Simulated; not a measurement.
# Ru3Nb, a composed functional +U: a self-consistent calculation at fixed positions

Program: an electronic-structure code (development build), plane waves with its own PAW datasets. The cell is a known structure type with other elements put in, then strained and with its atoms displaced. It was generated, and needn't be a real material.

## Input

Lengths are in Å, energies in eV and positions fractional. Keys for the starting density, mixing and convergence are left out.

```yaml
crystal:
  lattice:
    - [3.882268, -0.034811, 0.085334]
    - [-0.034811, 3.994557, 0.008982]
    - [0.085334, 0.008982, 4.03231]
  atoms:
    - { symbol: Ru, position: [0.923595, 0.459881, 0.493759] }
    - { symbol: Ru, position: [0.478417, 0.039945, 0.483976] }
    - { symbol: Ru, position: [0.518433, 0.567815, 0.084292] }
    - { symbol: Nb, position: [0.051513, 0.100543, 0.040259] }
kpoints:
  mp_grid: { grid: [5, 5, 5], shift: [0.5, 0.5, 0.0] }
magnetization:
  spin_polarized: false
scf:
  occupations: { method: fermi_dirac }
  lower_state_search: "off"
hamiltonian:
  pseudopotentials: { kind: paw }
  xc: { exchange: r2scan, correlation: pbe }
  hubbard:
    projectors: all-electron-ortho-atomic
    sites: [{ species: Nb, l: d, u_eff: 1.51 }]
basis:
  ecutwfc: 500
```

## Result

- Free energy: -22230.0595 eV per cell, -5557.5149 eV per atom (its zero depends on the PAW datasets)
- Energy extrapolated to zero smearing: -22229.9951 eV per cell
- Valence electrons: 61
- k-points at the start of the run: 63
- Spin: not polarised

Electrons near each atom are the smooth valence density's integral over a sphere (radii in Å: Ru 1.40, Nb 1.40). The spheres may overlap, only waves up to 11 Å⁻¹ are summed, and the values aren't ionic charges.

| Atom | Electrons |
|---|---|
| Ru 1 | 15.59 |
| Ru 2 | 15.50 |
| Ru 3 | 15.47 |
| Nb 4 | 11.64 |

Eigenvalues of the Hubbard occupation matrices (for one spin):

- Nb 4 4d: 0.34 0.38 0.39 0.47 0.48

Long-wave Fourier components of the smooth valence density, as its integral over the cell times exp(-iG·r), in electrons:

| h k l | d, Å | Re | Im |
|---|---|---|---|
| 0 0 1 | 4.029 | -4.99 | -9.96 |
| 0 1 0 | 3.994 | -3.78 | -6.24 |
| 1 0 0 | 3.879 | -4.73 | 2.39 |
| 1 0 1 | 2.857 | -1.11 | -0.40 |
| 0 1 1 | 2.844 | -1.64 | 6.61 |
| 0 1 -1 | 2.829 | -2.90 | 1.82 |
| 1 -1 0 | 2.808 | -2.67 | -0.79 |
| 1 1 0 | 2.758 | -4.32 | -14.6 |
| 1 0 -1 | 2.736 | -1.21 | -7.47 |
| 1 -1 1 | 2.334 | 25.3 | 3.99 |
| 1 1 1 | 2.313 | 17.3 | -5.77 |
| 1 -1 -1 | 2.274 | 22.2 | 10.9 |
| 1 1 -1 | 2.241 | 22.4 | -0.10 |
| 0 0 2 | 2.015 | 17.5 | -5.23 |

This state isn't known to be the ground state.
